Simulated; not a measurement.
# S4SbCu3, PBE: a self-consistent calculation at fixed positions

Program: an electronic-structure code (development build), plane waves with its own PAW datasets. The cell is strained, with displaced atoms. It was generated, and needn't be a real material.

## Input

Lengths are in Å, energies in eV and positions fractional. Keys for the starting density, mixing and convergence are left out.

```yaml
crystal:
  lattice:
    - [-0.079031, 5.340179, -0.02821]
    - [5.058657, -0.079031, 0.035691]
    - [2.454185, 2.658734, -5.267655]
  atoms:
    - { symbol: S, position: [0.618089, 0.613728, 0.262689] }
    - { symbol: S, position: [0.375175, 0.878003, 0.739498] }
    - { symbol: S, position: [0.125575, 0.132315, 0.251742] }
    - { symbol: S, position: [0.878748, 0.387179, 0.726727] }
    - { symbol: Sb, position: [0.995198, 0.986891, 0.007788] }
    - { symbol: Cu, position: [0.260084, 0.749845, 0.502699] }
    - { symbol: Cu, position: [0.753399, 0.231858, 0.494998] }
    - { symbol: Cu, position: [0.506815, 0.493118, 0.987607] }
kpoints:
  mp_grid: { grid: [4, 4, 4], shift: [0.0, 0.0, 0.0] }
magnetization:
  spin_polarized: false
scf:
  occupations: { method: fermi_dirac }
  lower_state_search: "off"
hamiltonian:
  pseudopotentials: { kind: paw }
  xc: pbe
basis:
  ecutwfc: 420
```

## Result

- Free energy: -29969.0859 eV per cell, -3746.1357 eV per atom (its zero depends on the PAW datasets)
- Energy extrapolated to zero smearing: -29969.0776 eV per cell
- Valence electrons: 96
- k-points at the start of the run: 36
- Spin: not polarised

Electrons near each atom are the smooth valence density's integral over a sphere (radii in Å: S 1.32, Sb 1.40, Cu 1.40). The spheres may overlap, only waves up to 11 Å⁻¹ are summed, and the values aren't ionic charges.

| Atom | Electrons |
|---|---|
| S 1 | 5.62 |
| S 2 | 5.69 |
| S 3 | 5.66 |
| S 4 | 5.56 |
| Sb 5 | 13.50 |
| Cu 6 | 19.05 |
| Cu 7 | 19.08 |
| Cu 8 | 18.85 |

Long-wave Fourier components of the smooth valence density, as its integral over the cell times exp(-iG·r), in electrons:

| h k l | d, Å | Re | Im |
|---|---|---|---|
| 0 0 1 | 5.271 | -6.53 | 0.49 |
| 1 0 1 | 4.782 | -3.84 | -1.13 |
| 1 0 0 | 4.743 | -6.04 | 0.90 |
| 0 1 0 | 4.583 | -3.97 | 0.15 |
| 0 1 1 | 4.535 | -7.99 | -1.62 |
| 1 -1 0 | 3.728 | -5.57 | 1.07 |
| 1 1 1 | 3.617 | -5.61 | 1.57 |
| 1 -1 1 | 3.069 | 53.5 | -14.6 |
| 1 -1 -1 | 3.019 | 52.3 | 5.06 |
| 1 1 0 | 2.986 | 52.1 | -8.96 |
| 1 1 2 | 2.978 | 51.4 | 13.5 |
| 1 0 2 | 2.949 | -7.71 | -2.51 |
| 1 0 -1 | 2.921 | -5.93 | 2.07 |
| 0 1 -1 | 2.904 | -6.27 | 1.46 |

This state isn't known to be the ground state.
